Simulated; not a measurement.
# Pb2Sb2O4Br2, PBE with spin-orbit coupling: a self-consistent calculation at fixed positions

Program: an electronic-structure code (development build), plane waves with its own PAW datasets. The cell is a known structure type with other elements put in, then strained and with its atoms displaced. It was generated, and needn't be a real material.

## Input

Lengths are in Å, energies in eV and positions fractional. Keys for the starting density, mixing and convergence are left out.

```yaml
crystal:
  lattice:
    - [5.53242, -0.049503, 0.086886]
    - [2.820303, -6.378414, -0.22399]
    - [-0.084482, -0.23797, -5.586467]
  atoms:
    - { symbol: Pb, position: [0.405767, 0.229473, 0.752307] }
    - { symbol: Pb, position: [0.614604, 0.782673, 0.223821] }
    - { symbol: Sb, position: [0.081194, 0.834892, 0.712218] }
    - { symbol: Sb, position: [0.92651, 0.163124, 0.254615] }
    - { symbol: O, position: [0.264708, 0.990372, 0.012972] }
    - { symbol: O, position: [0.782429, 0.021454, 0.504797] }
    - { symbol: O, position: [0.755351, 0.989564, 0.009947] }
    - { symbol: O, position: [0.206738, 0.997176, 0.523666] }
    - { symbol: Br, position: [0.721771, 0.490869, 0.739378] }
    - { symbol: Br, position: [0.269585, 0.485011, 0.241486] }
kpoints:
  mp_grid: { grid: [4, 3, 3], shift: [0.0, 0.0, 0.5] }
magnetization:
  noncollinear: true
  spin_orbit: true
scf:
  occupations: { method: methfessel_paxton, width: 0.0866 }
hamiltonian:
  pseudopotentials: { kind: paw_fr }
  xc: pbe
basis:
  ecutwfc: 420
```

## Result

- Free energy: -44700.3691 eV per cell, -4470.0369 eV per atom (its zero depends on the PAW datasets)
- Energy extrapolated to zero smearing: -44700.3691 eV per cell
- Valence electrons: 96
- k-points at the start of the run: 19
- Spin: spinor wavefunctions, with every site's spin moment under 0.01 μB

Electrons near each atom are the smooth valence density's integral over a sphere (radii in Å: Pb 1.40, Sb 1.40, O 0.95, Br 1.40). The spheres may overlap, only waves up to 11 Å⁻¹ are summed, and the values aren't ionic charges.

| Atom | Electrons |
|---|---|
| Pb 1 | 11.88 |
| Pb 2 | 12.02 |
| Sb 3 | 13.50 |
| Sb 4 | 13.12 |
| O 5 | 5.62 |
| O 6 | 5.80 |
| O 7 | 5.62 |
| O 8 | 5.83 |
| Br 9 | 6.09 |
| Br 10 | 6.08 |

Long-wave Fourier components of the smooth valence density, as its integral over the cell times exp(-iG·r), in electrons:

| h k l | d, Å | Re | Im |
|---|---|---|---|
| 0 1 0 | 6.336 | 28.0 | -0.88 |
| 0 0 1 | 5.569 | -1.24 | -0.02 |
| 1 1 0 | 5.105 | 8.96 | 1.28 |
| 1 0 0 | 5.032 | 4.67 | 0.64 |
| 0 1 1 | 4.371 | -0.37 | -0.07 |
| 0 1 -1 | 4.017 | -1.36 | 1.46 |
| 1 0 -1 | 3.856 | -19.4 | 2.56 |
| 1 1 1 | 3.772 | -21.4 | 0.93 |
| 1 1 -1 | 3.754 | 7.41 | -3.55 |
| 1 0 1 | 3.622 | 6.95 | 0.13 |
| 1 2 0 | 3.389 | 11.4 | -1.74 |
| 1 -1 0 | 3.326 | 11.1 | -0.14 |
| 0 2 0 | 3.168 | 1.02 | 2.04 |
| 1 -1 -1 | 2.970 | -37.2 | 3.80 |

This state isn't known to be the ground state.
